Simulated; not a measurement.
# S2F8Cr2, r2SCAN: a self-consistent calculation at fixed positions

Program: an electronic-structure code (development build), plane waves with its own PAW datasets. The cell is a known structure type with other elements put in, at an estimated volume. It was generated, and needn't be a real material.

## Input

Lengths are in Å, energies in eV and positions fractional. Keys for the starting density, mixing and convergence are left out.

```yaml
crystal:
  lattice:
    - [0.0, 7.3856783, 7.3856783]
    - [3.69283915, 0.0, 3.69283915]
    - [3.69283915, 3.69283915, 0.0]
  atoms:
    - { symbol: S, position: [0.0, 0.0, 0.0] }
    - { symbol: S, position: [0.5, 0.0, 0.0] }
    - { symbol: F, position: [0.44, 0.88, 0.88] }
    - { symbol: F, position: [0.94, 0.88, 0.88] }
    - { symbol: F, position: [0.44, 0.88, 0.36] }
    - { symbol: F, position: [0.94, 0.88, 0.36] }
    - { symbol: F, position: [0.18, 0.88, 0.88] }
    - { symbol: F, position: [0.68, 0.88, 0.88] }
    - { symbol: F, position: [0.44, 0.36, 0.88] }
    - { symbol: F, position: [0.94, 0.36, 0.88] }
    - { symbol: Cr, position: [0.375, 0.75, 0.75], spin: 3.0 }
    - { symbol: Cr, position: [0.875, 0.75, 0.75], spin: -3.0 }
kpoints:
  mp_grid: { grid: [2, 4, 4], shift: [0.0, 0.0, 0.0] }
magnetization:
  spin_polarized: true
scf:
  occupations: { method: fermi_dirac, width: 0.0101 }
hamiltonian:
  pseudopotentials: { kind: paw }
  xc: r2scan
total_charge: -1
basis:
  ecutwfc: 500
```

## Result

- Free energy: -15006.2847 eV per cell, -1250.5237 eV per atom (its zero depends on the PAW datasets)
- Energy extrapolated to zero smearing: -15006.2835 eV per cell
- Valence electrons: 97
- k-points at the start of the run: 8
- Spin: collinear
- Total spin moment of the cell: about 0.1 μB

Electrons near each atom are the smooth valence density's integral over a sphere (radii in Å: S 1.32, F 0.96, Cr 1.40). The spheres may overlap, only waves up to 11 Å⁻¹ are summed, and the values aren't ionic charges. The spin moments are the program's own, from other spheres that don't overlap.

| Atom | Electrons | Spin moment, μB |
|---|---|---|
| S 1 | 9.69 | 0.07 |
| S 2 | 9.68 | -0.06 |
| F 3 | 7.12 | -0.01 |
| F 4 | 7.12 | 0.01 |
| F 5 | 7.12 | -0.01 |
| F 6 | 7.12 | 0.01 |
| F 7 | 7.12 | 0.01 |
| F 8 | 7.12 | 0.00 |
| F 9 | 7.12 | -0.01 |
| F 10 | 7.12 | 0.01 |
| Cr 11 | 16.95 | 2.46 |
| Cr 12 | 16.95 | -2.46 |

Long-wave Fourier components of the smooth valence density, as its integral over the cell times exp(-iG·r), in electrons:

| h k l | d, Å | Re | Im |
|---|---|---|---|
| 0 0 1 | 4.264 | 26.2 | 38.0 |
| 0 1 0 | 4.264 | 26.2 | 38.0 |
| 2 0 0 | 4.264 | 26.2 | 38.1 |
| 2 1 1 | 4.264 | 26.2 | -38.0 |
| 0 1 1 | 3.693 | -11.8 | -0.01 |
| 2 0 1 | 3.693 | -11.8 | 0.01 |
| 2 1 0 | 3.693 | -11.8 | 0.01 |
| 0 1 -1 | 2.611 | 21.4 | 0.00 |
| 2 0 -1 | 2.611 | 21.4 | 0.05 |
| 2 1 2 | 2.611 | 21.4 | 0.00 |
| 2 2 1 | 2.611 | 21.4 | 0.00 |
| 2 -1 0 | 2.611 | 21.4 | 0.05 |
| 4 1 1 | 2.611 | 21.4 | 0.05 |
| 2 1 -1 | 2.227 | -9.52 | 2.52 |

This state isn't known to be the ground state.
